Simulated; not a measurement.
# Sn4Ni4Ce2, PBE: a self-consistent calculation at fixed positions

Program: an electronic-structure code (development build), plane waves with its own PAW datasets. The cell is a known structure type with other elements put in, then strained and with its atoms displaced. It was generated, and needn't be a real material.

## Input

Lengths are in Å, energies in eV and positions fractional. Keys for the starting density, mixing and convergence are left out.

```yaml
crystal:
  lattice:
    - [4.464041, 0.028997, 0.010519]
    - [0.028997, 4.307349, -0.064142]
    - [0.023847, -0.145409, 10.250083]
  atoms:
    - { symbol: Sn, position: [0.007123, 0.035994, 0.494397] }
    - { symbol: Sn, position: [0.481403, 0.482605, 0.494203] }
    - { symbol: Ni, position: [0.998916, 0.005829, 0.995833] }
    - { symbol: Ni, position: [0.517515, 0.510769, 0.007712] }
    - { symbol: Ni, position: [0.993095, 0.464522, 0.63336] }
    - { symbol: Ni, position: [0.510106, 0.00923, 0.358106] }
    - { symbol: Sn, position: [0.988109, 0.490252, 0.863045] }
    - { symbol: Sn, position: [0.507824, 0.992933, 0.127752] }
    - { symbol: Ce, position: [0.002676, 0.50555, 0.238506] }
    - { symbol: Ce, position: [0.478362, 0.071993, 0.762942] }
kpoints:
  mp_grid: { grid: [4, 4, 2], shift: [0.5, 0.5, 0.5] }
magnetization:
  spin_polarized: false
scf:
  occupations: { method: fermi_dirac }
  lower_state_search: "off"
hamiltonian:
  pseudopotentials: { kind: paw }
  xc: pbe
basis:
  ecutwfc: 420
```

## Result

- Free energy: -60610.7600 eV per cell, -6061.0760 eV per atom (its zero depends on the PAW datasets)
- Energy extrapolated to zero smearing: -60610.4932 eV per cell
- Valence electrons: 152
- k-points at the start of the run: 16
- Spin: not polarised

Electrons near each atom are the smooth valence density's integral over a sphere (radii in Å: Sn 1.40, Ni 1.38, Ce 1.40). The spheres may overlap, only waves up to 11 Å⁻¹ are summed, and the values aren't ionic charges.

| Atom | Electrons |
|---|---|
| Sn 1 | 12.50 |
| Sn 2 | 12.47 |
| Ni 3 | 17.65 |
| Ni 4 | 17.70 |
| Ni 5 | 17.96 |
| Ni 6 | 17.90 |
| Sn 7 | 12.60 |
| Sn 8 | 12.62 |
| Ce 9 | 9.29 |
| Ce 10 | 9.32 |

Long-wave Fourier components of the smooth valence density, as the integral over the cell of the density times exp(-iG·r), in electrons:

| h k l | d, Å | Re | Im |
|---|---|---|---|
| 0 0 1 | 10.247 | 5.39 | -1.44 |
| 0 0 2 | 5.123 | 31.2 | 0.66 |
| 1 0 0 | 4.464 | 0.23 | 1.98 |
| 0 1 0 | 4.306 | -0.55 | -10.5 |
| 1 0 1 | 4.100 | -0.20 | 29.1 |
| 1 0 -1 | 4.085 | -1.99 | -22.8 |
| 0 1 -1 | 4.011 | -4.73 | 30.3 |
| 0 1 1 | 3.929 | 6.75 | -17.6 |
| 0 0 3 | 3.416 | 18.4 | -2.13 |
| 1 0 2 | 3.374 | 0.48 | -9.38 |
| 1 0 -2 | 3.357 | 0.74 | 10.8 |
| 0 1 -2 | 3.345 | 0.59 | -13.6 |
| 0 1 2 | 3.250 | -0.79 | 14.1 |
| 1 1 0 | 3.120 | -9.40 | -4.58 |

This state isn't known to be the ground state. Spin polarisation was switched off, and a magnetic state may lie much lower.
